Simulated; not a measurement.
# CInAg3, r2SCAN: a self-consistent calculation at fixed positions

Program: an electronic-structure code (development build), plane waves with its own PAW datasets. The cell is a known structure type with other elements put in, at an estimated volume. It was generated, and needn't be a real material.

## Input

Lengths are in Å, energies in eV and positions fractional. Keys for the starting density, mixing and convergence are left out.

```yaml
crystal:
  lattice:
    - [4.375775, 0.0, 0.0]
    - [0.0, 4.375775, 0.0]
    - [0.0, 0.0, 4.375775]
  atoms:
    - { symbol: C, position: [0.0, 0.0, 0.0] }
    - { symbol: In, position: [0.5, 0.5, 0.5] }
    - { symbol: Ag, position: [0.0, 0.5, 0.5] }
    - { symbol: Ag, position: [0.5, 0.0, 0.5] }
    - { symbol: Ag, position: [0.5, 0.5, 0.0] }
kpoints:
  mp_grid: { grid: [4, 4, 4], shift: [0.5, 0.5, 0.5] }
magnetization:
  spin_polarized: false
scf:
  occupations: { method: fermi_dirac }
  lower_state_search: "off"
hamiltonian:
  pseudopotentials: { kind: paw }
  xc: r2scan
basis:
  ecutwfc: 500
```

## Result

- Free energy: -28659.2750 eV per cell, -5731.8550 eV per atom (its zero depends on the PAW datasets)
- Energy extrapolated to zero smearing: -28659.2647 eV per cell
- Valence electrons: 74
- k-points at the start of the run: 4
- Spin: not polarised

Electrons near each atom are the smooth valence density's integral over a sphere (radii in Å: C 1.06, In 1.40, Ag 1.40). The spheres may overlap, only waves up to 11 Å⁻¹ are summed, and the values aren't ionic charges.

| Atom | Electrons |
|---|---|
| C 1 | 2.99 |
| In 2 | 13.51 |
| Ag 3 | 18.60 |
| Ag 4 | 18.60 |
| Ag 5 | 18.60 |

Long-wave Fourier components of the smooth valence density, as its integral over the cell times exp(-iG·r), in electrons:

| h k l | d, Å | Re | Im |
|---|---|---|---|
| 0 0 1 | 4.376 | -22.1 | 0.00 |
| 0 1 0 | 4.376 | -22.1 | 0.00 |
| 1 0 0 | 4.376 | -22.1 | 0.00 |
| 0 1 1 | 3.094 | -2.87 | 0.00 |
| 0 1 -1 | 3.094 | -2.87 | 0.00 |
| 1 0 1 | 3.094 | -2.87 | 0.00 |
| 1 0 -1 | 3.094 | -2.87 | 0.00 |
| 1 1 0 | 3.094 | -2.87 | 0.00 |
| 1 -1 0 | 3.094 | -2.87 | 0.00 |
| 1 1 1 | 2.526 | 28.1 | 0.00 |
| 1 1 -1 | 2.526 | 28.1 | 0.00 |
| 1 -1 1 | 2.526 | 28.1 | 0.00 |
| 1 -1 -1 | 2.526 | 28.1 | 0.00 |
| 0 0 2 | 2.188 | 34.7 | 0.00 |

This state isn't known to be the ground state.
